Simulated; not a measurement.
# Mg2Na2In2, r2SCAN0: a self-consistent calculation at fixed positions

Program: an electronic-structure code (development build), plane waves with its own PAW datasets. The cell is a known structure type with other elements put in, then strained and with its atoms displaced. It was generated, and needn't be a real material.

## Input

Lengths are in Å, energies in eV and positions fractional. Keys for the starting density, mixing and convergence are left out.

```yaml
crystal:
  lattice:
    - [4.605951, -0.007178, -0.006967]
    - [-0.007178, 4.608843, -0.002938]
    - [-0.01144, -0.004825, 7.554176]
  atoms:
    - { symbol: Mg, position: [0.998774, 0.011169, 0.993213] }
    - { symbol: Mg, position: [0.574311, 0.466699, 0.016088] }
    - { symbol: Na, position: [0.537433, 0.983986, 0.633018] }
    - { symbol: Na, position: [0.986839, 0.522829, 0.394049] }
    - { symbol: In, position: [0.470018, 0.948303, 0.207251] }
    - { symbol: In, position: [0.018792, 0.479306, 0.74482] }
kpoints:
  mp_grid: { grid: [2, 2, 2], shift: [0, 0, 0] }
magnetization:
  spin_polarized: false
scf:
  occupations: { method: fermi_dirac }
hamiltonian:
  pseudopotentials: { kind: paw }
  xc: r2scan0
basis:
  ecutwfc: 500
```

## Result

The hybrid ran on the mesh above. Its free energy and density were then corrected to a 4×4×3 mesh, by adding the change that an r2SCAN run showed between the two meshes.

- Free energy: -18052.0821 eV per cell, -3008.6804 eV per atom (its zero depends on the PAW datasets)
- Valence electrons: 64
- k-points at the start of the run: 8
- Spin: not polarised

Electrons near each atom are the smooth valence density's integral over a sphere (radii in Å: Mg 1.40, Na 1.40, In 1.40). The spheres may overlap, only waves up to 11 Å⁻¹ are summed, and the values aren't ionic charges.

| Atom | Electrons |
|---|---|
| Mg 1 | 8.94 |
| Mg 2 | 8.95 |
| Na 3 | 8.25 |
| Na 4 | 8.30 |
| In 5 | 11.54 |
| In 6 | 11.49 |

Long-wave Fourier components of the smooth valence density, as its integral over the cell times exp(-iG·r), in electrons:

| h k l | d, Å | Re | Im |
|---|---|---|---|
| 0 0 1 | 7.554 | 8.96 | 0.92 |
| 0 1 0 | 4.609 | -0.26 | 1.46 |
| 1 0 0 | 4.606 | 1.17 | 3.14 |
| 1 0 -1 | 3.938 | -1.68 | -7.65 |
| 0 1 -1 | 3.937 | -0.36 | 3.92 |
| 0 1 1 | 3.932 | 7.65 | -9.30 |
| 1 0 1 | 3.927 | -3.93 | 10.8 |
| 0 0 2 | 3.777 | -0.46 | -6.32 |
| 1 -1 0 | 3.263 | -16.0 | -0.21 |
| 1 1 0 | 3.253 | -14.3 | -5.07 |
| 1 -1 -1 | 2.997 | 23.9 | -2.87 |
| 1 -1 1 | 2.994 | 16.1 | -4.99 |
| 1 1 -1 | 2.991 | 25.9 | -1.75 |
| 1 1 1 | 2.984 | 17.9 | -6.55 |

This state isn't known to be the ground state.
